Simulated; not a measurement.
# Cs4S8Li2Cu2, PBE +U: a self-consistent calculation at fixed positions

Program: an electronic-structure code (development build), plane waves with its own PAW datasets. The cell is a known structure type with other elements put in, at an estimated volume. It was generated, and needn't be a real material.

## Input

Lengths are in Å, energies in eV and positions fractional. Keys for the starting density, mixing and convergence are left out.

```yaml
crystal:
  lattice:
    - [6.793392, 0.0, 0.0]
    - [3.396696, -6.802294, 0.0]
    - [0.0, 0.0, -9.074547]
  atoms:
    - { symbol: Cs, position: [0.3936, 0.2128, 0.0489] }
    - { symbol: Cs, position: [0.6064, 0.7872, 0.5489] }
    - { symbol: S, position: [0.3626, 0.2748, 0.4132] }
    - { symbol: S, position: [0.6374, 0.7252, 0.9132] }
    - { symbol: S, position: [0.1024, 0.323, 0.7118] }
    - { symbol: S, position: [0.8976, 0.677, 0.2118] }
    - { symbol: S, position: [0.5746, 0.323, 0.7118] }
    - { symbol: S, position: [0.4254, 0.677, 0.2118] }
    - { symbol: Li, position: [0.8011, 0.3978, 0.8191] }
    - { symbol: Li, position: [0.1989, 0.6022, 0.3191] }
    - { symbol: Cs, position: [0.9317, 0.1366, 0.4074] }
    - { symbol: Cs, position: [0.0683, 0.8634, 0.9074] }
    - { symbol: S, position: [0.1617, 0.6766, 0.5609] }
    - { symbol: S, position: [0.8383, 0.3234, 0.0609] }
    - { symbol: Cu, position: [0.302, 0.396, 0.6059], spin: 1.0 }
    - { symbol: Cu, position: [0.698, 0.604, 0.1059], spin: 1.0 }
kpoints:
  mp_grid: { grid: [3, 3, 2], shift: [0.0, 0.5, 0.5] }
magnetization:
  spin_polarized: true
scf:
  occupations: { method: methfessel_paxton, width: 0.0561 }
hamiltonian:
  pseudopotentials: { kind: paw }
  xc: pbe
  hubbard:
    sites: [{ species: Cu, l: d, u_eff: 5.43 }]
    projectors: all-electron-ortho-atomic
basis:
  ecutwfc: 420
```

## Result

- Free energy: -43559.1016 eV per cell, -2722.4439 eV per atom (its zero depends on the PAW datasets)
- Energy extrapolated to zero smearing: -43559.1022 eV per cell
- Valence electrons: 128
- k-points at the start of the run: 4
- Spin: collinear
- Total spin moment of the cell: about 0.7 μB

Electrons near each atom are the smooth valence density's integral over a sphere (radii in Å: Cs 1.40, S 1.32, Li 1.40, Cu 1.40). The spheres may overlap, only waves up to 11 Å⁻¹ are summed, and the values aren't ionic charges. The spin moments are the program's own, from other spheres that don't overlap.

| Atom | Electrons | Spin moment, μB |
|---|---|---|
| Cs 1 | 6.70 | 0.00 |
| Cs 2 | 6.70 | 0.00 |
| S 3 | 5.53 | 0.02 |
| S 4 | 5.53 | 0.02 |
| S 5 | 5.55 | 0.02 |
| S 6 | 5.55 | 0.02 |
| S 7 | 5.55 | 0.02 |
| S 8 | 5.55 | 0.02 |
| Li 9 | 3.65 | 0.00 |
| Li 10 | 3.65 | 0.00 |
| Cs 11 | 6.70 | 0.01 |
| Cs 12 | 6.70 | 0.01 |
| S 13 | 5.53 | 0.07 |
| S 14 | 5.53 | 0.07 |
| Cu 15 | 20.49 | 0.05 |
| Cu 16 | 20.49 | 0.05 |

Long-wave Fourier components of the smooth valence density, as its integral over the cell times exp(-iG·r), in electrons:

| h k l | d, Å | Re | Im |
|---|---|---|---|
| 0 1 0 | 6.802 | -35.6 | 0.00 |
| 1 0 0 | 6.078 | -10.2 | 0.00 |
| 1 1 0 | 6.078 | -10.2 | 0.00 |
| 0 1 1 | 5.443 | 15.4 | 15.8 |
| 0 1 -1 | 5.443 | -15.4 | 15.8 |
| 1 0 1 | 5.050 | 16.8 | 29.7 |
| 1 0 -1 | 5.050 | -16.8 | 29.7 |
| 1 1 1 | 5.050 | -16.8 | -29.7 |
| 1 1 -1 | 5.050 | 16.8 | -29.7 |
| 0 0 2 | 4.537 | 12.7 | -31.2 |
| 0 1 2 | 3.775 | 3.08 | 30.0 |
| 0 1 -2 | 3.775 | 3.08 | -30.0 |
| 1 2 0 | 3.772 | 28.9 | 0.00 |
| 1 -1 0 | 3.772 | 28.9 | 0.00 |

This state isn't known to be the ground state.
